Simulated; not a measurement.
# F8V2K3Na, r2SCAN: a self-consistent calculation at fixed positions

Program: an electronic-structure code (development build), plane waves with its own PAW datasets. The cell is a known structure type with other elements put in, at an estimated volume. It was generated, and needn't be a real material.

## Input

Lengths are in Å, energies in eV and positions fractional. Keys for the starting density, mixing and convergence are left out.

```yaml
crystal:
  lattice:
    - [6.075588, 0.0, 0.0]
    - [-3.037794, 5.261617, 0.0]
    - [0.0, 0.0, 7.802432]
  atoms:
    - { symbol: F, position: [0.1812, 0.8188, 0.3025] }
    - { symbol: F, position: [0.1812, 0.3624, 0.3025] }
    - { symbol: F, position: [0.6376, 0.8188, 0.3025] }
    - { symbol: F, position: [0.8188, 0.1812, 0.6975] }
    - { symbol: F, position: [0.3624, 0.1812, 0.6975] }
    - { symbol: F, position: [0.8188, 0.6376, 0.6975] }
    - { symbol: F, position: [0.33333, 0.66667, 0.0114] }
    - { symbol: F, position: [0.66667, 0.33333, 0.9886] }
    - { symbol: V, position: [0.33333, 0.66667, 0.22657] }
    - { symbol: V, position: [0.66667, 0.33333, 0.77343] }
    - { symbol: K, position: [0.33333, 0.66667, 0.66767] }
    - { symbol: K, position: [0.66667, 0.33333, 0.33233] }
    - { symbol: Na, position: [0.0, 0.0, 0.5] }
    - { symbol: K, position: [0.0, 0.0, 0.0] }
kpoints:
  mp_grid: { grid: [4, 4, 3], shift: [0.0, 0.0, 0.0] }
magnetization:
  spin_polarized: false
scf:
  occupations: { method: fermi_dirac, width: 0.0656 }
  lower_state_search: "off"
hamiltonian:
  pseudopotentials: { kind: paw }
  xc: r2scan
basis:
  ecutwfc: 500
```

## Result

- Free energy: -18434.6159 eV per cell, -1316.7583 eV per atom (its zero depends on the PAW datasets)
- Energy extrapolated to zero smearing: -18434.4359 eV per cell
- Valence electrons: 118
- k-points at the start of the run: 9
- Spin: not polarised

Electrons near each atom are the smooth valence density's integral over a sphere (radii in Å: F 0.96, V 1.40, K 1.40, Na 1.40). The spheres may overlap, only waves up to 11 Å⁻¹ are summed, and the values aren't ionic charges.

| Atom | Electrons |
|---|---|
| F 1 | 6.83 |
| F 2 | 6.83 |
| F 3 | 6.83 |
| F 4 | 6.83 |
| F 5 | 6.83 |
| F 6 | 6.83 |
| F 7 | 6.83 |
| F 8 | 6.83 |
| V 9 | 15.20 |
| V 10 | 15.20 |
| K 11 | 7.82 |
| K 12 | 7.82 |
| Na 13 | 8.25 |
| K 14 | 7.79 |

Long-wave Fourier components of the smooth valence density, as its integral over the cell times exp(-iG·r), in electrons:

| h k l | d, Å | Re | Im |
|---|---|---|---|
| 0 0 1 | 7.802 | -4.44 | 0.00 |
| 0 1 0 | 5.262 | -7.06 | 0.00 |
| 1 0 0 | 5.262 | -7.06 | 0.00 |
| 1 -1 0 | 5.262 | -7.06 | 0.00 |
| 1 0 1 | 4.362 | -27.4 | 0.00 |
| 1 0 -1 | 4.362 | 14.6 | 0.00 |
| 1 -1 1 | 4.362 | 14.6 | 0.00 |
| 1 -1 -1 | 4.362 | -27.4 | 0.00 |
| 0 1 1 | 4.362 | 14.6 | 0.00 |
| 0 1 -1 | 4.362 | -27.4 | 0.00 |
| 0 0 2 | 3.901 | -28.3 | 0.00 |
| 0 1 2 | 3.134 | 21.8 | 0.00 |
| 0 1 -2 | 3.134 | 9.41 | 0.00 |
| 1 0 2 | 3.134 | 9.41 | 0.00 |

This state isn't known to be the ground state.
